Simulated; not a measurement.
# K4Sb4Mn4, r2SCAN: a self-consistent calculation at fixed positions

Program: an electronic-structure code (development build), plane waves with its own PAW datasets. The cell is strained, with displaced atoms. It was generated, and needn't be a real material.

## Input

Lengths are in Å, energies in eV and positions fractional. Keys for the starting density, mixing and convergence are left out.

```yaml
crystal:
  lattice:
    - [9.152391, 0.142739, -0.058356]
    - [0.071369, 4.619542, -0.004517]
    - [4.525007, 0.063445, 8.013969]
  atoms:
    - { symbol: K, position: [0.172819, 0.496282, 0.650055] }
    - { symbol: K, position: [0.684326, 0.507705, 0.630137] }
    - { symbol: K, position: [0.067134, 0.000175, 0.340865] }
    - { symbol: K, position: [0.558301, 0.965176, 0.342874] }
    - { symbol: Sb, position: [0.391231, 0.524887, 0.205898] }
    - { symbol: Sb, position: [0.900487, 0.506349, 0.205103] }
    - { symbol: Sb, position: [0.375287, 0.024914, 0.786981] }
    - { symbol: Sb, position: [0.856209, 0.994887, 0.808043] }
    - { symbol: Mn, position: [0.011528, 0.014381, 0.974189] }
    - { symbol: Mn, position: [0.49628, 0.00706, 0.00468] }
    - { symbol: Mn, position: [0.267951, 0.495762, 0.9855] }
    - { symbol: Mn, position: [0.74217, 0.492046, 0.000466] }
kpoints:
  mp_grid: { grid: [3, 4, 3], shift: [0.5, 0.0, 0.5] }
magnetization:
  spin_polarized: false
scf:
  occupations: { method: fermi_dirac }
  lower_state_search: "off"
hamiltonian:
  pseudopotentials: { kind: paw }
  xc: r2scan
basis:
  ecutwfc: 500
```

## Result

- Free energy: -47776.5143 eV per cell, -3981.3762 eV per atom (its zero depends on the PAW datasets)
- Energy extrapolated to zero smearing: -47776.2062 eV per cell
- Valence electrons: 156
- k-points at the start of the run: 19
- Spin: not polarised

Electrons near each atom are the smooth valence density's integral over a sphere (radii in Å: K 1.40, Sb 1.40, Mn 1.40). The spheres may overlap, only waves up to 11 Å⁻¹ are summed, and the values aren't ionic charges.

| Atom | Electrons |
|---|---|
| K 1 | 7.86 |
| K 2 | 7.86 |
| K 3 | 7.87 |
| K 4 | 7.87 |
| Sb 5 | 13.18 |
| Sb 6 | 13.11 |
| Sb 7 | 13.17 |
| Sb 8 | 13.21 |
| Mn 9 | 14.09 |
| Mn 10 | 14.10 |
| Mn 11 | 14.07 |
| Mn 12 | 14.07 |

Long-wave Fourier components of the smooth valence density, as its integral over the cell times exp(-iG·r), in electrons:

| h k l | d, Å | Re | Im |
|---|---|---|---|
| 0 0 1 | 8.043 | 53.3 | 1.78 |
| 1 0 0 | 7.996 | -2.72 | -0.98 |
| 1 0 1 | 7.909 | -1.10 | 0.94 |
| 1 0 -1 | 4.652 | -1.49 | -1.60 |
| 0 1 0 | 4.618 | -0.20 | -0.22 |
| 1 0 2 | 4.600 | -1.11 | 6.64 |
| 2 0 1 | 4.574 | 0.86 | 3.10 |
| 1 1 0 | 4.048 | -1.26 | -1.86 |
| 1 1 1 | 4.034 | -2.03 | 0.42 |
| 0 0 2 | 4.021 | 2.96 | 5.06 |
| 0 1 -1 | 4.008 | -3.17 | -25.3 |
| 0 1 1 | 4.002 | 6.03 | 19.1 |
| 2 0 0 | 3.998 | 4.39 | 24.4 |
| 2 0 2 | 3.955 | -7.37 | -17.7 |

This state isn't known to be the ground state.
